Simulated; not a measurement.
# Rb2NaAlC6, PBE: a self-consistent calculation at fixed positions

Program: an electronic-structure code (development build), plane waves with its own PAW datasets. The cell is a known structure type with other elements put in, at an estimated volume. It was generated, and needn't be a real material.

## Input

Lengths are in Å, energies in eV and positions fractional. Keys for the starting density, mixing and convergence are left out.

```yaml
crystal:
  lattice:
    - [0.0, 4.076172, 4.076172]
    - [4.076172, 0.0, 4.076172]
    - [4.076172, 4.076172, 0.0]
  atoms:
    - { symbol: Rb, position: [0.25, 0.25, 0.25] }
    - { symbol: Rb, position: [0.75, 0.75, 0.75] }
    - { symbol: Na, position: [0.5, 0.5, 0.5] }
    - { symbol: Al, position: [0.0, 0.0, 0.0] }
    - { symbol: C, position: [0.77, 0.23, 0.23] }
    - { symbol: C, position: [0.23, 0.77, 0.23] }
    - { symbol: C, position: [0.23, 0.77, 0.77] }
    - { symbol: C, position: [0.77, 0.23, 0.77] }
    - { symbol: C, position: [0.23, 0.23, 0.77] }
    - { symbol: C, position: [0.77, 0.77, 0.23] }
kpoints:
  mp_grid: { grid: [4, 4, 4], shift: [0.0, 0.0, 0.0] }
magnetization:
  spin_polarized: false
scf:
  occupations: { method: fermi_dirac }
  lower_state_search: "off"
hamiltonian:
  pseudopotentials: { kind: paw }
  xc: pbe
basis:
  ecutwfc: 420
```

## Result

- Free energy: -10035.4104 eV per cell, -1003.5410 eV per atom (its zero depends on the PAW datasets)
- Energy extrapolated to zero smearing: -10035.2812 eV per cell
- Valence electrons: 54
- k-points at the start of the run: 8
- Spin: not polarised

Electrons near each atom are the smooth valence density's integral over a sphere (radii in Å: Rb 1.40, Na 1.40, Al 1.40, C 1.06). The spheres may overlap, only waves up to 11 Å⁻¹ are summed, and the values aren't ionic charges.

| Atom | Electrons |
|---|---|
| Rb 1 | 7.62 |
| Rb 2 | 7.62 |
| Na 3 | 9.14 |
| Al 4 | 4.51 |
| C 5 | 3.33 |
| C 6 | 3.33 |
| C 7 | 3.33 |
| C 8 | 3.33 |
| C 9 | 3.33 |
| C 10 | 3.33 |

Long-wave Fourier components of the smooth valence density, as its integral over the cell times exp(-iG·r), in electrons:

| h k l | d, Å | Re | Im |
|---|---|---|---|
| 0 0 1 | 4.707 | -3.80 | 0.00 |
| 0 1 0 | 4.707 | -3.80 | 0.00 |
| 1 0 0 | 4.707 | -3.80 | 0.00 |
| 1 1 1 | 4.707 | -3.80 | 0.00 |
| 0 1 1 | 4.076 | 3.40 | 0.00 |
| 1 0 1 | 4.076 | 3.40 | 0.00 |
| 1 1 0 | 4.076 | 3.40 | 0.00 |
| 0 1 -1 | 2.882 | 11.0 | 0.00 |
| 1 0 -1 | 2.882 | 11.0 | 0.00 |
| 1 1 2 | 2.882 | 11.0 | 0.00 |
| 1 2 1 | 2.882 | 11.0 | 0.00 |
| 1 -1 0 | 2.882 | 11.0 | 0.00 |
| 2 1 1 | 2.882 | 11.0 | 0.00 |
| 0 1 2 | 2.458 | -6.29 | 0.00 |

This state isn't known to be the ground state.
